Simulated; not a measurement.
# Pb4Y2, r2SCAN: a self-consistent calculation at fixed positions

Program: an electronic-structure code (development build), plane waves with its own PAW datasets. The cell is a known structure type with other elements put in, then strained and with its atoms displaced. It was generated, and needn't be a real material.

## Input

Lengths are in Å, energies in eV and positions fractional. Keys for the starting density, mixing and convergence are left out.

```yaml
crystal:
  lattice:
    - [-2.43028, 4.034029, 4.337648]
    - [5.34715, 0.008069, 0.279423]
    - [2.443187, 4.210946, -4.496971]
  atoms:
    - { symbol: Pb, position: [0.23929, 0.185148, 0.894569] }
    - { symbol: Pb, position: [0.631717, 0.210083, 0.300127] }
    - { symbol: Pb, position: [0.776367, 0.814025, 0.123382] }
    - { symbol: Pb, position: [0.383575, 0.860134, 0.718761] }
    - { symbol: "Y", position: [0.799871, 0.516246, 0.688373] }
    - { symbol: "Y", position: [0.208493, 0.457451, 0.321297] }
kpoints:
  mp_grid: { grid: [3, 4, 3], shift: [0.5, 0.5, 0.5] }
magnetization:
  spin_polarized: false
scf:
  occupations: { method: methfessel_paxton, width: 0.0731 }
  lower_state_search: "off"
hamiltonian:
  pseudopotentials: { kind: paw }
  xc: r2scan
basis:
  ecutwfc: 500
```

## Result

- Free energy: -55403.6263 eV per cell, -9233.9377 eV per atom (its zero depends on the PAW datasets)
- Energy extrapolated to zero smearing: -55403.6255 eV per cell
- Valence electrons: 78
- k-points at the start of the run: 18
- Spin: not polarised

Electrons near each atom are the smooth valence density's integral over a sphere (radii in Å: Pb 1.40, Y 1.40). The spheres may overlap, only waves up to 11 Å⁻¹ are summed, and the values aren't ionic charges.

| Atom | Electrons |
|---|---|
| Pb 1 | 12.07 |
| Pb 2 | 12.11 |
| Pb 3 | 12.05 |
| Pb 4 | 12.09 |
| Y 5 | 8.64 |
| Y 6 | 8.64 |

Long-wave Fourier components of the smooth valence density, as its integral over the cell times exp(-iG·r), in electrons:

| h k l | d, Å | Re | Im |
|---|---|---|---|
| 0 0 1 | 6.219 | 4.64 | -0.43 |
| 1 0 0 | 5.987 | -9.00 | 0.54 |
| 0 1 0 | 4.817 | 2.76 | -3.40 |
| 1 0 -1 | 4.536 | -10.9 | -0.16 |
| 0 1 1 | 4.485 | 2.65 | 4.75 |
| 1 -1 0 | 4.460 | -1.07 | -4.20 |
| 1 -1 -1 | 4.397 | 9.23 | 3.62 |
| 1 0 1 | 4.120 | 17.6 | -2.57 |
| 0 1 -1 | 3.367 | 13.8 | -1.53 |
| 1 1 0 | 3.301 | -14.6 | -0.92 |
| 1 -1 1 | 3.154 | 23.4 | -3.09 |
| 0 0 2 | 3.109 | -18.4 | 1.80 |
| 1 1 1 | 3.108 | 18.0 | -3.38 |
| 1 -1 -2 | 3.088 | 16.1 | 2.38 |

This state isn't known to be the ground state.
